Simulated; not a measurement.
# Se6Yb2Nd2, r2SCAN +U: a self-consistent calculation at fixed positions

Program: an electronic-structure code (development build), plane waves with its own PAW datasets. The cell is strained, with displaced atoms. It was generated, and needn't be a real material.

## Input

Lengths are in Å, energies in eV and positions fractional. Keys for the starting density, mixing and convergence are left out.

```yaml
crystal:
  lattice:
    - [4.015402, 0.014792, -0.068395]
    - [1.983586, -6.533208, -0.009228]
    - [0.168513, 0.037737, -9.982412]
  atoms:
    - { symbol: Se, position: [0.096092, 0.873741, 0.727345] }
    - { symbol: Se, position: [0.972156, 0.14844, 0.247876] }
    - { symbol: Yb, position: [0.981834, 0.979537, 0.989976] }
    - { symbol: Yb, position: [0.011178, 0.994672, 0.492164] }
    - { symbol: Se, position: [0.356754, 0.286442, 0.934131] }
    - { symbol: Se, position: [0.664978, 0.70461, 0.417124] }
    - { symbol: Se, position: [0.639472, 0.695745, 0.069479] }
    - { symbol: Se, position: [0.339898, 0.312056, 0.551792] }
    - { symbol: Nd, position: [0.762701, 0.490196, 0.756266] }
    - { symbol: Nd, position: [0.223736, 0.534007, 0.265014] }
kpoints:
  mp_grid: { grid: [5, 3, 2], shift: [0.0, 0.0, 0.5] }
magnetization:
  spin_polarized: false
scf:
  occupations: { method: fermi_dirac, width: 0.0732 }
hamiltonian:
  pseudopotentials: { kind: paw }
  xc: r2scan
  hubbard:
    projectors: all-electron-ortho-atomic
    sites:
      - { species: Nd, l: f, u_eff: 4.35 }
      - { species: Yb, l: f, u_eff: 3.64 }
basis:
  ecutwfc: 500
```

## Result

- Free energy: -75179.0634 eV per cell, -7517.9063 eV per atom (its zero depends on the PAW datasets)
- Energy extrapolated to zero smearing: -75178.9535 eV per cell
- Valence electrons: 172
- k-points at the start of the run: 15
- Spin: not polarised

Electrons near each atom are the smooth valence density's integral over a sphere (radii in Å: Se 1.40, Yb 1.40, Nd 1.40). The spheres may overlap, only waves up to 11 Å⁻¹ are summed, and the values aren't ionic charges.

| Atom | Electrons |
|---|---|
| Se 1 | 15.18 |
| Se 2 | 15.07 |
| Yb 3 | 22.06 |
| Yb 4 | 22.19 |
| Se 5 | 15.06 |
| Se 6 | 15.21 |
| Se 7 | 15.12 |
| Se 8 | 15.07 |
| Nd 9 | 11.36 |
| Nd 10 | 11.46 |

Eigenvalues of the Hubbard occupation matrices (for one spin):

- Yb 3 4f: 0.89 0.98 0.98 0.99 1.00 1.00 1.00
- Yb 4 4f: 0.88 0.98 0.98 0.99 1.00 1.00 1.00
- Nd 9 4f: 0.00 0.01 0.01 0.01 0.01 0.62 1.00
- Nd 10 4f: 0.00 0.01 0.01 0.01 0.01 0.57 1.00

Long-wave Fourier components of the smooth valence density, as its integral over the cell times exp(-iG·r), in electrons:

| h k l | d, Å | Re | Im |
|---|---|---|---|
| 0 0 1 | 9.978 | -2.59 | -2.86 |
| 0 1 0 | 6.540 | 21.7 | 3.91 |
| 0 1 -1 | 5.489 | -3.11 | -2.15 |
| 0 1 1 | 5.452 | 3.91 | 2.67 |
| 0 0 2 | 4.989 | 29.5 | 6.12 |
| 0 1 -2 | 3.981 | 25.3 | -0.78 |
| 0 1 2 | 3.953 | 29.8 | -0.46 |
| 1 0 0 | 3.845 | 32.8 | -4.04 |
| 1 1 0 | 3.829 | 28.2 | -2.34 |
| 1 0 1 | 3.630 | 5.54 | 4.60 |
| 1 1 1 | 3.612 | -11.9 | 5.20 |
| 1 0 -1 | 3.547 | -13.4 | 7.00 |
| 1 1 -1 | 3.540 | 10.3 | -3.11 |
| 0 0 3 | 3.326 | 5.64 | -0.76 |

This state isn't known to be the ground state.
